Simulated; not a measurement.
# Hg2Ag4Br4S2, r2SCAN: a self-consistent calculation at fixed positions

Program: an electronic-structure code (development build), plane waves with its own PAW datasets. The cell is a known structure type with other elements put in, then strained and with its atoms displaced. It was generated, and needn't be a real material.

## Input

Lengths are in Å, energies in eV and positions fractional. Keys for the starting density, mixing and convergence are left out.

```yaml
crystal:
  lattice:
    - [-0.006493, 7.198924, 0.014945]
    - [6.69661, -3.605478, -0.021654]
    - [0.014553, -0.014211, -6.891689]
  atoms:
    - { symbol: Hg, position: [0.012123, 0.992082, 0.07933] }
    - { symbol: Hg, position: [0.991286, 0.009672, 0.588747] }
    - { symbol: Ag, position: [0.484568, 0.659973, 0.237981] }
    - { symbol: Ag, position: [0.504001, 0.344558, 0.747728] }
    - { symbol: Ag, position: [0.83219, 0.329384, 0.239528] }
    - { symbol: Ag, position: [0.179869, 0.690243, 0.73045] }
    - { symbol: Br, position: [0.439724, 0.312377, 0.307561] }
    - { symbol: Br, position: [0.560334, 0.697987, 0.814537] }
    - { symbol: Br, position: [0.135243, 0.696956, 0.325552] }
    - { symbol: Br, position: [0.875555, 0.316076, 0.821969] }
    - { symbol: S, position: [0.765905, 0.991573, 0.335244] }
    - { symbol: S, position: [0.220976, 0.98857, 0.833825] }
kpoints:
  mp_grid: { grid: [3, 3, 3], shift: [0.5, 0.0, 0.5] }
magnetization:
  spin_polarized: false
scf:
  occupations: { method: fermi_dirac }
  lower_state_search: "off"
hamiltonian:
  pseudopotentials: { kind: paw }
  xc: r2scan
basis:
  ecutwfc: 500
```

## Result

- Free energy: -71058.8413 eV per cell, -5921.5701 eV per atom (its zero depends on the PAW datasets)
- Energy extrapolated to zero smearing: -71058.8413 eV per cell
- Valence electrons: 156
- k-points at the start of the run: 14
- Spin: not polarised

Electrons near each atom are the smooth valence density's integral over a sphere (radii in Å: Hg 1.40, Ag 1.40, Br 1.40, S 1.32). The spheres may overlap, only waves up to 11 Å⁻¹ are summed, and the values aren't ionic charges.

| Atom | Electrons |
|---|---|
| Hg 1 | 18.62 |
| Hg 2 | 18.62 |
| Ag 3 | 18.00 |
| Ag 4 | 17.93 |
| Ag 5 | 17.95 |
| Ag 6 | 18.08 |
| Br 7 | 6.11 |
| Br 8 | 6.11 |
| Br 9 | 6.11 |
| Br 10 | 6.08 |
| S 11 | 5.42 |
| S 12 | 5.58 |

Long-wave Fourier components of the smooth valence density, as its integral over the cell times exp(-iG·r), in electrons:

| h k l | d, Å | Re | Im |
|---|---|---|---|
| 0 0 1 | 6.892 | 0.69 | 0.84 |
| 0 1 0 | 6.693 | 3.80 | 1.90 |
| 1 -1 0 | 6.345 | 16.2 | 0.01 |
| 1 0 0 | 6.335 | 15.4 | -2.38 |
| 0 1 1 | 4.812 | -1.53 | 1.59 |
| 0 1 -1 | 4.791 | 1.64 | -2.81 |
| 1 -1 -1 | 4.681 | -22.3 | -3.74 |
| 1 0 -1 | 4.668 | -23.2 | 0.70 |
| 1 0 1 | 4.660 | 21.6 | 1.23 |
| 1 -1 1 | 4.655 | 25.8 | -0.05 |
| 1 -2 0 | 3.796 | 57.6 | 1.95 |
| 1 1 0 | 3.790 | 68.5 | -2.01 |
| 2 -1 0 | 3.599 | -19.0 | -1.51 |
| 0 0 2 | 3.446 | -53.6 | -15.2 |

This state isn't known to be the ground state.
